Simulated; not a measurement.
# Zr4Li4S8, r2SCAN: a self-consistent calculation at fixed positions

Program: an electronic-structure code (development build), plane waves with its own PAW datasets. The cell is a known structure type with other elements put in, at an estimated volume. It was generated, and needn't be a real material.

## Input

Lengths are in Å, energies in eV and positions fractional. Keys for the starting density, mixing and convergence are left out.

```yaml
crystal:
  lattice:
    - [3.822657, 5.612909, 0.0]
    - [-3.248457, 5.612909, 0.0]
    - [0.103015, 0.238791, 6.341712]
  atoms:
    - { symbol: Zr, position: [0.506, 0.2282, 0.5138] }
    - { symbol: Zr, position: [0.494, 0.7718, 0.4862] }
    - { symbol: Li, position: [0.03, 0.7181, 0.013] }
    - { symbol: Li, position: [0.97, 0.2819, 0.987] }
    - { symbol: Zr, position: [0.9187, 0.8064, 0.4977] }
    - { symbol: Zr, position: [0.0813, 0.1936, 0.5023] }
    - { symbol: S, position: [0.1033, 0.4336, 0.7569] }
    - { symbol: S, position: [0.8967, 0.5664, 0.2431] }
    - { symbol: S, position: [0.6638, 0.899, 0.7863] }
    - { symbol: S, position: [0.3362, 0.101, 0.2137] }
    - { symbol: S, position: [0.1349, 0.8809, 0.771] }
    - { symbol: S, position: [0.8651, 0.1191, 0.229] }
    - { symbol: S, position: [0.6979, 0.3757, 0.7441] }
    - { symbol: S, position: [0.3021, 0.6243, 0.2559] }
    - { symbol: Li, position: [0.537, 0.1986, 0.009] }
    - { symbol: Li, position: [0.463, 0.8014, 0.991] }
kpoints:
  mp_grid: { grid: [3, 3, 3], shift: [0.5, 0.5, 0.0] }
magnetization:
  spin_polarized: false
scf:
  occupations: { method: gaussian, width: 0.0925 }
  lower_state_search: "off"
hamiltonian:
  pseudopotentials: { kind: paw }
  xc: r2scan
basis:
  ecutwfc: 500
```

## Result

- Free energy: -24867.9381 eV per cell, -1554.2461 eV per atom (its zero depends on the PAW datasets)
- Energy extrapolated to zero smearing: -24867.9235 eV per cell
- Valence electrons: 108
- k-points at the start of the run: 14
- Spin: not polarised

Electrons near each atom are the smooth valence density's integral over a sphere (radii in Å: Zr 1.40, Li 1.40, S 1.32). The spheres may overlap, only waves up to 11 Å⁻¹ are summed, and the values aren't ionic charges.

| Atom | Electrons |
|---|---|
| Zr 1 | 10.15 |
| Zr 2 | 10.15 |
| Li 3 | 3.62 |
| Li 4 | 3.62 |
| Zr 5 | 10.43 |
| Zr 6 | 10.43 |
| S 7 | 5.61 |
| S 8 | 5.61 |
| S 9 | 5.70 |
| S 10 | 5.70 |
| S 11 | 5.58 |
| S 12 | 5.58 |
| S 13 | 5.51 |
| S 14 | 5.51 |
| Li 15 | 3.23 |
| Li 16 | 3.23 |

Long-wave Fourier components of the smooth valence density, as the integral over the cell of the density times exp(-iG·r), in electrons:

| h k l | d, Å | Re | Im |
|---|---|---|---|
| 0 0 1 | 6.342 | -25.7 | 0.00 |
| 1 0 0 | 6.117 | 3.70 | 0.00 |
| 0 1 0 | 5.844 | 9.14 | 0.00 |
| 1 1 0 | 5.609 | -5.45 | 0.00 |
| 1 0 1 | 4.477 | -1.25 | 0.00 |
| 1 0 -1 | 4.332 | 5.81 | 0.00 |
| 0 1 1 | 4.314 | -4.68 | 0.00 |
| 1 1 1 | 4.282 | 1.58 | 0.00 |
| 0 1 -1 | 4.281 | -5.98 | 0.00 |
| 1 1 -1 | 4.125 | 3.45 | 0.00 |
| 1 -1 0 | 3.531 | -1.39 | 0.00 |
| 2 1 0 | 3.376 | -5.92 | 0.00 |
| 1 2 0 | 3.238 | -1.64 | 0.00 |
| 0 0 2 | 3.171 | 9.72 | 0.00 |

This state isn't known to be the ground state.
